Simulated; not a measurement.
# Ir2B2Ba, r2SCAN with spin-orbit coupling: a self-consistent calculation at fixed positions

Program: an electronic-structure code (development build), plane waves with its own PAW datasets. The cell matches entry 7209455 of the Crystallography Open Database, at 0.979 times its volume per atom.

## Input

Lengths are in Å, energies in eV and positions fractional. Keys for the starting density, mixing and convergence are left out.

```yaml
crystal:
  lattice:
    - [0.0, 3.906725, 0.0]
    - [3.906725, 0.0, 0.0]
    - [1.953363, 1.953363, -5.662518]
  atoms:
    - { symbol: Ir, position: [0.75, 0.25, 0.5] }
    - { symbol: Ir, position: [0.25, 0.75, 0.5] }
    - { symbol: B, position: [0.375, 0.375, 0.25] }
    - { symbol: B, position: [0.625, 0.625, 0.75] }
    - { symbol: Ba, position: [0.0, 0.0, 0.0] }
kpoints:
  mp_grid: { grid: [5, 5, 3], shift: [0.5, 0.5, 0.5] }
magnetization:
  noncollinear: true
  spin_orbit: true
scf:
  occupations: { method: fermi_dirac, width: 0.0166 }
hamiltonian:
  pseudopotentials: { kind: paw_fr }
  xc: r2scan
basis:
  ecutwfc: 500
```

## Result

- Free energy: -30111.6693 eV per cell, -6022.3339 eV per atom (its zero depends on the PAW datasets)
- Energy extrapolated to zero smearing: -30111.6671 eV per cell
- Valence electrons: 50
- k-points at the start of the run: 24
- Spin: spinor wavefunctions, with every site's spin moment under 0.01 μB

Electrons near each atom are the smooth valence density's integral over a sphere (radii in Å: Ir 1.40, B 1.15, Ba 1.40). The spheres may overlap, only waves up to 11 Å⁻¹ are summed, and the values aren't ionic charges.

| Atom | Electrons |
|---|---|
| Ir 1 | 15.94 |
| Ir 2 | 15.94 |
| B 3 | 2.48 |
| B 4 | 2.48 |
| Ba 5 | 7.45 |

Long-wave Fourier components of the smooth valence density, as its integral over the cell times exp(-iG·r), in electrons:

| h k l | d, Å | Re | Im |
|---|---|---|---|
| 0 0 1 | 5.662 | -21.9 | 0.00 |
| 0 1 0 | 3.693 | 2.27 | 0.00 |
| 0 1 1 | 3.693 | 2.27 | 0.00 |
| 1 0 0 | 3.693 | 2.27 | 0.00 |
| 1 0 1 | 3.693 | 2.27 | 0.00 |
| 0 0 2 | 2.831 | 19.2 | 0.00 |
| 1 -1 0 | 2.763 | -13.0 | 0.00 |
| 1 1 1 | 2.763 | -13.0 | 0.00 |
| 0 1 2 | 2.715 | 4.25 | 0.00 |
| 0 1 -1 | 2.715 | 4.25 | 0.00 |
| 1 0 2 | 2.715 | 4.25 | 0.00 |
| 1 0 -1 | 2.715 | 4.25 | 0.00 |
| 1 1 0 | 2.483 | 18.2 | 0.00 |
| 1 1 2 | 2.483 | 18.2 | 0.00 |

This state isn't known to be the ground state.
